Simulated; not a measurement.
# Nd2O3, PBE: a self-consistent calculation at fixed positions

Program: an electronic-structure code (development build), plane waves with its own PAW datasets. The cell is disordered. It was generated, and needn't be a real material.

## Input

Lengths are in Å, energies in eV and positions fractional. Keys for the starting density, mixing and convergence are left out.

```yaml
crystal:
  lattice:
    - [4.772618, 0.028794, -0.197742]
    - [-0.338485, 4.607557, -0.130211]
    - [0.380759, 0.197835, 3.810251]
  atoms:
    - { symbol: Nd, position: [0.453432, 0.373883, 0.731537] }
    - { symbol: Nd, position: [0.145971, 0.858765, 0.262703] }
    - { symbol: O, position: [0.657472, 0.892929, 0.561304] }
    - { symbol: O, position: [0.646384, 0.673786, 0.21108] }
    - { symbol: O, position: [0.929457, 0.25946, 0.919238] }
kpoints:
  mp_grid: { grid: [4, 4, 5], shift: [0.5, 0.5, 0.5] }
magnetization:
  spin_polarized: false
scf:
  occupations: { method: fermi_dirac }
  lower_state_search: "off"
hamiltonian:
  pseudopotentials: { kind: paw }
  xc: pbe
basis:
  ecutwfc: 420
```

## Result

- Free energy: -16361.8867 eV per cell, -3272.3773 eV per atom (its zero depends on the PAW datasets)
- Energy extrapolated to zero smearing: -16361.3951 eV per cell
- Valence electrons: 46
- k-points at the start of the run: 40
- Spin: not polarised

Electrons near each atom are the smooth valence density's integral over a sphere (radii in Å: Nd 1.40, O 0.95). The spheres may overlap, only waves up to 11 Å⁻¹ are summed, and the values aren't ionic charges.

| Atom | Electrons |
|---|---|
| Nd 1 | 11.57 |
| Nd 2 | 11.54 |
| O 3 | 5.50 |
| O 4 | 5.55 |
| O 5 | 5.48 |

Long-wave Fourier components of the smooth valence density, as the integral over the cell of the density times exp(-iG·r), in electrons:

| h k l | d, Å | Re | Im |
|---|---|---|---|
| 1 0 0 | 4.758 | -4.75 | 0.34 |
| 0 1 0 | 4.611 | 0.69 | 3.18 |
| 0 0 1 | 3.827 | -0.56 | -0.48 |
| 1 -1 0 | 3.428 | 7.71 | -1.17 |
| 1 1 0 | 3.205 | 5.87 | -1.07 |
| 1 0 1 | 3.073 | 3.37 | -6.98 |
| 0 1 1 | 2.974 | 10.7 | -10.7 |
| 0 1 -1 | 2.916 | -17.9 | 0.07 |
| 1 0 -1 | 2.899 | 7.57 | 6.00 |
| 1 -1 1 | 2.590 | -6.68 | 1.76 |
| 1 1 1 | 2.526 | -3.27 | -7.64 |
| 1 -1 -1 | 2.519 | 3.70 | -0.89 |
| 1 1 -1 | 2.394 | 9.63 | -3.62 |
| 2 0 0 | 2.379 | 2.40 | -5.75 |

This state isn't known to be the ground state. Spin polarisation was switched off, and a magnetic state may lie much lower.
